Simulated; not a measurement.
# La, PBE: a self-consistent calculation at fixed positions

Program: an electronic-structure code (development build), plane waves with its own PAW datasets. The cell is a known structure type with other elements put in, then strained and with its atoms displaced. It was generated, and needn't be a real material.

## Input

Lengths are in Å, energies in eV and positions fractional. Keys for the starting density, mixing and convergence are left out.

```yaml
crystal:
  lattice:
    - [-1.994838, 2.21095, 2.090549]
    - [2.115392, -2.276158, 2.276312]
    - [1.914208, 2.195528, -2.155758]
  atoms:
    - { symbol: La, position: [0.99614, 0.008668, 0.992372] }
kpoints:
  mp_grid: { grid: [6, 6, 6], shift: [0.5, 0.5, 0.5] }
magnetization:
  spin_polarized: false
scf:
  occupations: { method: fermi_dirac }
  lower_state_search: "off"
hamiltonian:
  pseudopotentials: { kind: paw }
  xc: pbe
basis:
  ecutwfc: 420
```

## Result

- Free energy: -6250.0373 eV per cell, -6250.0373 eV per atom (its zero depends on the PAW datasets)
- Energy extrapolated to zero smearing: -6250.0029 eV per cell
- Valence electrons: 11
- k-points at the start of the run: 108
- Spin: not polarised

Electrons near each atom are the smooth valence density's integral over a sphere (radii in Å: La 1.40). The spheres may overlap, only waves up to 11 Å⁻¹ are summed, and the values aren't ionic charges.

| Atom | Electrons |
|---|---|
| La 1 | 8.24 |

Long-wave Fourier components of the smooth valence density, as its integral over the cell times exp(-iG·r), in electrons:

| h k l | d, Å | Re | Im |
|---|---|---|---|
| 0 1 -1 | 3.142 | 4.23 | -0.43 |
| 1 0 0 | 3.055 | 4.06 | 0.10 |
| 0 1 0 | 3.044 | 4.03 | -0.22 |
| 1 -1 0 | 3.026 | 3.98 | 0.31 |
| 0 0 1 | 2.916 | 3.74 | 0.18 |
| 1 0 -1 | 2.876 | 3.65 | -0.09 |
| 1 -1 1 | 2.201 | 2.01 | 0.26 |
| 1 1 -1 | 2.180 | 1.97 | -0.15 |
| 1 -1 -1 | 2.011 | 1.51 | 0.05 |
| 1 -2 1 | 1.825 | 0.92 | 0.17 |
| 0 2 -1 | 1.823 | 0.92 | -0.14 |
| 1 1 0 | 1.765 | 0.76 | -0.02 |
| 2 -1 0 | 1.755 | 0.72 | 0.07 |
| 1 -2 0 | 1.748 | 0.70 | 0.09 |

This state isn't known to be the ground state.
